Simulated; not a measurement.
# Ca2O4H4, a composed functional: a self-consistent calculation at fixed positions

Program: an electronic-structure code (development build), plane waves with its own PAW datasets. The cell is a known structure type with other elements put in, at an estimated volume, with no exact symmetry. It was generated, and needn't be a real material.

## Input

Lengths are in Å, energies in eV and positions fractional. Keys for the starting density, mixing and convergence are left out.

```yaml
crystal:
  lattice:
    - [0.04466491, 6.39432387, -0.0465116]
    - [-3.65067071, -0.02579275, 0.00424539]
    - [-0.0058006, -0.03668821, 4.96570962]
  atoms:
    - { symbol: Ca, position: [0.99695, 0.998679, 0.004482] }
    - { symbol: Ca, position: [0.500164, 0.502589, 0.998093] }
    - { symbol: O, position: [0.332239, 0.005103, 0.747067] }
    - { symbol: O, position: [0.836386, 0.499844, 0.748658] }
    - { symbol: O, position: [0.167342, 0.497565, 0.257382] }
    - { symbol: O, position: [0.668706, 0.00427, 0.255236] }
    - { symbol: H, position: [0.335738, 0.998162, 0.55146] }
    - { symbol: H, position: [0.829779, 0.497402, 0.549863] }
    - { symbol: H, position: [0.167015, 0.499617, 0.449163] }
    - { symbol: H, position: [0.66569, 0.994749, 0.446866] }
kpoints:
  mp_grid: { grid: [3, 5, 4], shift: [0.0, 0.0, 0.0] }
magnetization:
  spin_polarized: false
scf:
  occupations: { method: tetrahedron }
  lower_state_search: "off"
hamiltonian:
  pseudopotentials: { kind: paw }
  xc: { exchange: { slater: 0.47, rpw86: 0.53 }, correlation: lda }
basis:
  ecutwfc: 420
```

## Result

- Free energy: -5984.4167 eV per cell, -598.4417 eV per atom (its zero depends on the PAW datasets)
- Valence electrons: 48
- k-points at the start of the run: 31
- Spin: not polarised

Electrons near each atom are the smooth valence density's integral over a sphere (radii in Å: Ca 1.40, O 0.95, H 0.66). The spheres may overlap, only waves up to 11 Å⁻¹ are summed, and the values aren't ionic charges.

| Atom | Electrons |
|---|---|
| Ca 1 | 8.44 |
| Ca 2 | 8.44 |
| O 3 | 5.82 |
| O 4 | 5.80 |
| O 5 | 5.83 |
| O 6 | 5.84 |
| H 7 | 1.04 |
| H 8 | 1.00 |
| H 9 | 1.09 |
| H 10 | 1.09 |

Long-wave Fourier components of the smooth valence density, as its integral over the cell times exp(-iG·r), in electrons:

| h k l | d, Å | Re | Im |
|---|---|---|---|
| 1 0 0 | 6.393 | 0.15 | 0.12 |
| 0 0 1 | 4.965 | 11.9 | -0.13 |
| 1 0 -1 | 3.950 | -0.10 | 0.44 |
| 1 0 1 | 3.894 | 0.10 | 0.04 |
| 0 1 0 | 3.650 | 0.00 | -0.21 |
| 2 0 0 | 3.197 | 1.23 | 0.34 |
| 1 -1 0 | 3.189 | 1.37 | 0.15 |
| 1 1 0 | 3.151 | 1.18 | 0.22 |
| 0 1 1 | 2.944 | -0.02 | -0.08 |
| 0 1 -1 | 2.938 | 0.05 | 0.37 |
| 2 0 -1 | 2.706 | 26.7 | 0.24 |
| 1 -1 -1 | 2.695 | -3.88 | -0.03 |
| 1 -1 1 | 2.672 | 26.4 | -0.10 |
| 2 0 1 | 2.670 | -3.76 | 0.51 |

This state isn't known to be the ground state.
